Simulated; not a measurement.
# I2O2Br2, r2SCAN: a self-consistent calculation at fixed positions

Program: an electronic-structure code (development build), plane waves with its own PAW datasets. The cell is a known structure type with other elements put in, at an estimated volume. It was generated, and needn't be a real material.

## Input

Lengths are in Å, energies in eV and positions fractional. Keys for the starting density, mixing and convergence are left out.

```yaml
crystal:
  lattice:
    - [4.211235, 0.0, 0.0]
    - [0.0, 3.649737, 0.0]
    - [0.0, 0.0, 8.370672]
  atoms:
    - { symbol: I, position: [0.0, 0.5, 0.121] }
    - { symbol: I, position: [0.5, 0.0, 0.879] }
    - { symbol: O, position: [0.0, 0.0, 0.97] }
    - { symbol: O, position: [0.5, 0.5, 0.03] }
    - { symbol: Br, position: [0.0, 0.0, 0.345] }
    - { symbol: Br, position: [0.5, 0.5, 0.655] }
kpoints:
  mp_grid: { grid: [4, 5, 2], shift: [0.5, 0.0, 0.5] }
magnetization:
  spin_polarized: false
scf:
  occupations: { method: fermi_dirac }
  lower_state_search: "off"
hamiltonian:
  pseudopotentials: { kind: paw }
  xc: r2scan
basis:
  ecutwfc: 500
```

## Result

- Free energy: -21767.9794 eV per cell, -3627.9966 eV per atom (its zero depends on the PAW datasets)
- Energy extrapolated to zero smearing: -21767.9219 eV per cell
- Valence electrons: 60
- k-points at the start of the run: 6
- Spin: not polarised

Electrons near each atom are the smooth valence density's integral over a sphere (radii in Å: I 1.40, O 0.95, Br 1.40). The spheres may overlap, only waves up to 11 Å⁻¹ are summed, and the values aren't ionic charges.

| Atom | Electrons |
|---|---|
| I 1 | 15.14 |
| I 2 | 15.14 |
| O 3 | 5.67 |
| O 4 | 5.67 |
| Br 5 | 6.16 |
| Br 6 | 6.16 |

Long-wave Fourier components of the smooth valence density, as its integral over the cell times exp(-iG·r), in electrons:

| h k l | d, Å | Re | Im |
|---|---|---|---|
| 0 0 1 | 8.371 | 26.9 | 0.00 |
| 0 0 2 | 4.185 | 7.50 | 0.00 |
| 1 0 1 | 3.762 | 0.00 | -20.8 |
| 1 0 -1 | 3.762 | 0.00 | 20.8 |
| 0 1 1 | 3.346 | 0.00 | 11.1 |
| 0 1 -1 | 3.346 | 0.00 | -11.1 |
| 1 0 2 | 2.969 | 0.00 | -11.3 |
| 1 0 -2 | 2.969 | 0.00 | 11.3 |
| 0 0 3 | 2.790 | -0.24 | 0.00 |
| 1 1 0 | 2.758 | -5.46 | 0.00 |
| 1 -1 0 | 2.758 | -5.46 | 0.00 |
| 0 1 2 | 2.751 | 0.00 | 26.1 |
| 0 1 -2 | 2.751 | 0.00 | -26.1 |
| 1 1 1 | 2.619 | -7.27 | 0.00 |

This state isn't known to be the ground state.
